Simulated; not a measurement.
# ReCl6Cu2, a composed functional: a self-consistent calculation at fixed positions

Program: an electronic-structure code (development build), plane waves with its own PAW datasets. The cell is a crystal's, with a point defect. It was generated, and needn't be a real material.

## Input

Lengths are in Å, energies in eV and positions fractional. Keys for the starting density, mixing and convergence are left out.

```yaml
crystal:
  lattice:
    - [6.527655, -0.088486, -0.112501]
    - [-3.340458, 5.635814, 0.117092]
    - [-3.38482, 1.967705, 5.701626]
  atoms:
    - { symbol: Re, position: [0.492295, 0.46253, 0.551233] }
    - { symbol: Cl, position: [0.782828, 0.232089, 0.322935] }
    - { symbol: Cu, position: [0.2398, 0.747069, 0.69555] }
    - { symbol: Cl, position: [0.396038, 0.262443, 0.287199] }
    - { symbol: Cu, position: [0.722643, 0.845867, 0.223458] }
    - { symbol: Cl, position: [0.146352, 0.627383, 0.274762] }
    - { symbol: Cl, position: [0.667399, 0.778369, 0.745525] }
    - { symbol: Cl, position: [0.27206, 0.170976, 0.754264] }
    - { symbol: Cl, position: [0.854909, 0.355599, 0.740411] }
kpoints:
  mp_grid: { grid: [4, 4, 3], shift: [0.0, 0.5, 0.0] }
magnetization:
  spin_polarized: false
scf:
  occupations: { method: gaussian, width: 0.059 }
  lower_state_search: "off"
hamiltonian:
  pseudopotentials: { kind: paw }
  xc: { exchange: { rpw86: 0.85, rpbe: 0.15 }, correlation: vwn5 }
basis:
  ecutwfc: 420
```

## Result

- Free energy: -31054.7978 eV per cell, -3450.5331 eV per atom (its zero depends on the PAW datasets)
- Energy extrapolated to zero smearing: -31054.7847 eV per cell
- Valence electrons: 95
- k-points at the start of the run: 24
- Spin: not polarised

Electrons near each atom are the smooth valence density's integral over a sphere (radii in Å: Re 1.40, Cl 1.28, Cu 1.40). The spheres may overlap, only waves up to 11 Å⁻¹ are summed, and the values aren't ionic charges.

| Atom | Electrons |
|---|---|
| Re 1 | 13.79 |
| Cl 2 | 6.16 |
| Cu 3 | 18.01 |
| Cl 4 | 6.22 |
| Cu 5 | 18.01 |
| Cl 6 | 6.21 |
| Cl 7 | 6.22 |
| Cl 8 | 6.51 |
| Cl 9 | 6.28 |

Long-wave Fourier components of the smooth valence density, as its integral over the cell times exp(-iG·r), in electrons:

| h k l | d, Å | Re | Im |
|---|---|---|---|
| 0 0 1 | 5.622 | -19.7 | 3.77 |
| 1 -1 -1 | 5.467 | -12.0 | 18.9 |
| 0 1 0 | 5.273 | -5.74 | 17.6 |
| 1 0 0 | 5.260 | -13.8 | 0.67 |
| 0 1 1 | 4.704 | 8.74 | -7.38 |
| 1 0 -1 | 4.687 | -16.2 | 7.34 |
| 1 -1 0 | 4.637 | 2.58 | 7.52 |
| 1 -1 -2 | 3.457 | 7.68 | -7.83 |
| 0 1 -1 | 3.333 | 13.4 | 9.96 |
| 1 0 1 | 3.332 | 32.1 | 7.46 |
| 1 -2 -1 | 3.273 | 22.1 | 4.45 |
| 2 -1 -1 | 3.261 | 9.50 | -10.2 |
| 1 1 0 | 3.199 | 5.82 | 10.2 |
| 0 1 2 | 2.915 | 3.59 | -17.0 |

This state isn't known to be the ground state.
